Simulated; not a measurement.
# Sn2Zn2P4, a composed functional: a self-consistent calculation at fixed positions

Program: an electronic-structure code (development build), plane waves with its own PAW datasets. The cell is a known structure type with other elements put in, at an estimated volume. It was generated, and needn't be a real material.

## Input

Lengths are in Å, energies in eV and positions fractional. Keys for the starting density, mixing and convergence are left out.

```yaml
crystal:
  lattice:
    - [0.0, 5.695478, 0.0]
    - [5.695478, 0.0, 0.0]
    - [2.847739, 2.847739, -5.612028]
  atoms:
    - { symbol: Sn, position: [0.5, 0.5, 0.0] }
    - { symbol: Sn, position: [0.25, 0.75, 0.5] }
    - { symbol: Zn, position: [0.0, 0.0, 0.0] }
    - { symbol: Zn, position: [0.75, 0.25, 0.5] }
    - { symbol: P, position: [0.375, 0.389, 0.75] }
    - { symbol: P, position: [0.611, 0.125, 0.25] }
    - { symbol: P, position: [0.875, 0.861, 0.75] }
    - { symbol: P, position: [0.139, 0.625, 0.25] }
kpoints:
  mp_grid: { grid: [2, 2, 2], shift: [0, 0, 0] }
magnetization:
  spin_polarized: false
scf:
  occupations: { method: fermi_dirac }
hamiltonian:
  pseudopotentials: { kind: paw }
  xc:
    exchange: pbe
    correlation: pbe
    exx: { coeff: 0.475, omega: 0.179 }
basis:
  ecutwfc: 420
```

## Result

The hybrid ran on the mesh above. Its free energy and density were then corrected to a 4×4×3 mesh, by adding the change that a PBE run showed between the two meshes.

- Free energy: -21730.6371 eV per cell, -2716.3296 eV per atom (its zero depends on the PAW datasets)
- Valence electrons: 72
- k-points at the start of the run: 4
- Spin: not polarised

Electrons near each atom are the smooth valence density's integral over a sphere (radii in Å: Sn 1.40, Zn 1.40, P 1.39). The spheres may overlap, only waves up to 11 Å⁻¹ are summed, and the values aren't ionic charges.

| Atom | Electrons |
|---|---|
| Sn 1 | 12.49 |
| Sn 2 | 12.49 |
| Zn 3 | 11.17 |
| Zn 4 | 11.17 |
| P 5 | 4.72 |
| P 6 | 4.72 |
| P 7 | 4.72 |
| P 8 | 4.72 |

Long-wave Fourier components of the smooth valence density, as its integral over the cell times exp(-iG·r), in electrons:

| h k l | d, Å | Re | Im |
|---|---|---|---|
| 0 1 0 | 5.079 | -1.20 | 1.20 |
| 0 1 1 | 5.079 | -1.20 | -1.20 |
| 1 0 0 | 5.079 | -1.20 | -1.20 |
| 1 0 1 | 5.079 | -1.20 | 1.20 |
| 1 1 0 | 3.272 | 35.0 | 8.70 |
| 1 1 2 | 3.272 | 35.0 | -8.70 |
| 1 -1 1 | 3.272 | 35.0 | 8.70 |
| 1 -1 -1 | 3.272 | 35.0 | -8.70 |
| 0 1 2 | 3.127 | 0.55 | -0.55 |
| 0 1 -1 | 3.127 | 0.55 | 0.55 |
| 1 0 2 | 3.127 | 0.55 | 0.55 |
| 1 0 -1 | 3.127 | 0.55 | -0.55 |
| 0 2 1 | 2.848 | 25.7 | 0.00 |
| 2 0 1 | 2.848 | 25.7 | 0.00 |

This state isn't known to be the ground state.
